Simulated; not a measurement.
# S4SiHgRe2, a composed functional: a self-consistent calculation at fixed positions

Program: an electronic-structure code (development build), plane waves with its own PAW datasets. The cell is a known structure type with other elements put in, at an estimated volume. It was generated, and needn't be a real material.

## Input

Lengths are in Å, energies in eV and positions fractional. Keys for the starting density, mixing and convergence are left out.

```yaml
crystal:
  lattice:
    - [0.0, 5.485053, 0.0]
    - [5.485053, 0.0, 0.0]
    - [2.742526, 2.742526, -5.268991]
  atoms:
    - { symbol: S, position: [0.4, 0.4, 0.7358] }
    - { symbol: S, position: [0.6, 0.1358, 0.2642] }
    - { symbol: S, position: [0.8642, 0.8642, 0.7358] }
    - { symbol: S, position: [0.1358, 0.6, 0.2642] }
    - { symbol: Si, position: [0.5, 0.5, 0.0] }
    - { symbol: Hg, position: [0.0, 0.0, 0.0] }
    - { symbol: Re, position: [0.75, 0.25, 0.5] }
    - { symbol: Re, position: [0.25, 0.75, 0.5] }
kpoints:
  mp_grid: { grid: [4, 4, 4], shift: [0.0, 0.0, 0.0] }
magnetization:
  spin_polarized: false
scf:
  occupations: { method: fermi_dirac }
  lower_state_search: "off"
hamiltonian:
  pseudopotentials: { kind: paw }
  xc: { exchange: r2scan, correlation: pbesol }
basis:
  ecutwfc: 500
```

## Result

- Free energy: -39902.0509 eV per cell, -4987.7564 eV per atom (its zero depends on the PAW datasets)
- Energy extrapolated to zero smearing: -39901.9504 eV per cell
- Valence electrons: 78
- k-points at the start of the run: 13
- Spin: not polarised

Electrons near each atom are the smooth valence density's integral over a sphere (radii in Å: S 1.32, Si 1.40, Hg 1.40, Re 1.40). The spheres may overlap, only waves up to 11 Å⁻¹ are summed, and the values aren't ionic charges.

| Atom | Electrons |
|---|---|
| S 1 | 5.74 |
| S 2 | 5.74 |
| S 3 | 5.74 |
| S 4 | 5.74 |
| Si 5 | 3.51 |
| Hg 6 | 18.70 |
| Re 7 | 13.87 |
| Re 8 | 13.87 |

Long-wave Fourier components of the smooth valence density, as its integral over the cell times exp(-iG·r), in electrons:

| h k l | d, Å | Re | Im |
|---|---|---|---|
| 0 0 1 | 5.269 | -6.55 | 0.00 |
| 0 1 0 | 4.865 | 12.8 | 0.00 |
| 1 0 0 | 4.865 | 12.8 | 0.00 |
| 0 1 1 | 4.865 | 12.8 | 0.00 |
| 1 0 1 | 4.865 | 12.8 | 0.00 |
| 1 1 1 | 3.878 | -3.90 | 0.00 |
| 1 -1 0 | 3.878 | -3.90 | 0.00 |
| 1 1 0 | 3.123 | 31.2 | 10.9 |
| 1 1 2 | 3.123 | 31.2 | -10.9 |
| 1 -1 1 | 3.123 | 31.2 | 10.9 |
| 1 -1 -1 | 3.123 | 31.2 | -10.9 |
| 0 1 2 | 2.958 | 12.4 | 0.00 |
| 0 1 -1 | 2.958 | 12.4 | 0.00 |
| 1 0 2 | 2.958 | 12.4 | 0.00 |

This state isn't known to be the ground state.
